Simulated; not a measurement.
# Cu3AgCe2, r2SCAN: a self-consistent calculation at fixed positions

Program: an electronic-structure code (development build), plane waves with its own PAW datasets. The cell is a crystal's, with a point defect. It was generated, and needn't be a real material.

## Input

Lengths are in Å, energies in eV and positions fractional. Keys for the starting density, mixing and convergence are left out.

```yaml
crystal:
  lattice:
    - [-2.311377, 3.574742, 3.664365]
    - [4.567631, -0.072025, 0.034957]
    - [2.196755, 3.592427, -3.748245]
  atoms:
    - { symbol: Cu, position: [0.208504, 0.159747, 0.893759] }
    - { symbol: Cu, position: [0.613856, 0.166191, 0.282151] }
    - { symbol: Cu, position: [0.774683, 0.834362, 0.11621] }
    - { symbol: Ag, position: [0.373471, 0.830353, 0.715914] }
    - { symbol: Ce, position: [0.800605, 0.558766, 0.701787] }
    - { symbol: Ce, position: [0.218981, 0.470428, 0.28811] }
kpoints:
  mp_grid: { grid: [4, 5, 4], shift: [0.0, 0.5, 0.5] }
magnetization:
  spin_polarized: false
scf:
  occupations: { method: cold, width: 0.0231 }
  lower_state_search: standard
hamiltonian:
  pseudopotentials: { kind: paw }
  xc: r2scan
basis:
  ecutwfc: 500
```

## Result

- Free energy: -40677.2728 eV per cell, -6779.5455 eV per atom (its zero depends on the PAW datasets)
- Energy extrapolated to zero smearing: -40677.2731 eV per cell
- Valence electrons: 100
- k-points at the start of the run: 40
- Spin: not polarised

Electrons near each atom are the smooth valence density's integral over a sphere (radii in Å: Cu 1.40, Ag 1.40, Ce 1.40). The spheres may overlap, only waves up to 11 Å⁻¹ are summed, and the values aren't ionic charges.

| Atom | Electrons |
|---|---|
| Cu 1 | 18.54 |
| Cu 2 | 18.53 |
| Cu 3 | 18.53 |
| Ag 4 | 18.31 |
| Ce 5 | 9.30 |
| Ce 6 | 9.31 |

Long-wave Fourier components of the smooth valence density, as its integral over the cell times exp(-iG·r), in electrons:

| h k l | d, Å | Re | Im |
|---|---|---|---|
| 0 0 1 | 5.223 | 15.0 | -1.86 |
| 1 0 0 | 5.103 | -13.2 | -0.26 |
| 0 1 0 | 3.918 | 19.6 | 0.47 |
| 1 -1 0 | 3.906 | 1.16 | -0.20 |
| 1 -1 -1 | 3.866 | 18.8 | 0.23 |
| 0 1 1 | 3.796 | 1.12 | -1.31 |
| 1 0 -1 | 3.723 | -20.0 | -4.05 |
| 1 0 1 | 3.582 | 37.5 | 2.90 |
| 0 1 -1 | 2.730 | 18.8 | 0.87 |
| 1 -1 1 | 2.697 | 30.6 | 2.66 |
| 2 -1 -1 | 2.661 | -17.5 | 0.41 |
| 1 1 0 | 2.658 | -17.6 | 1.64 |
| 1 -1 -2 | 2.658 | 17.9 | 1.25 |
| 2 -1 0 | 2.647 | 25.9 | 0.02 |

This state isn't known to be the ground state.
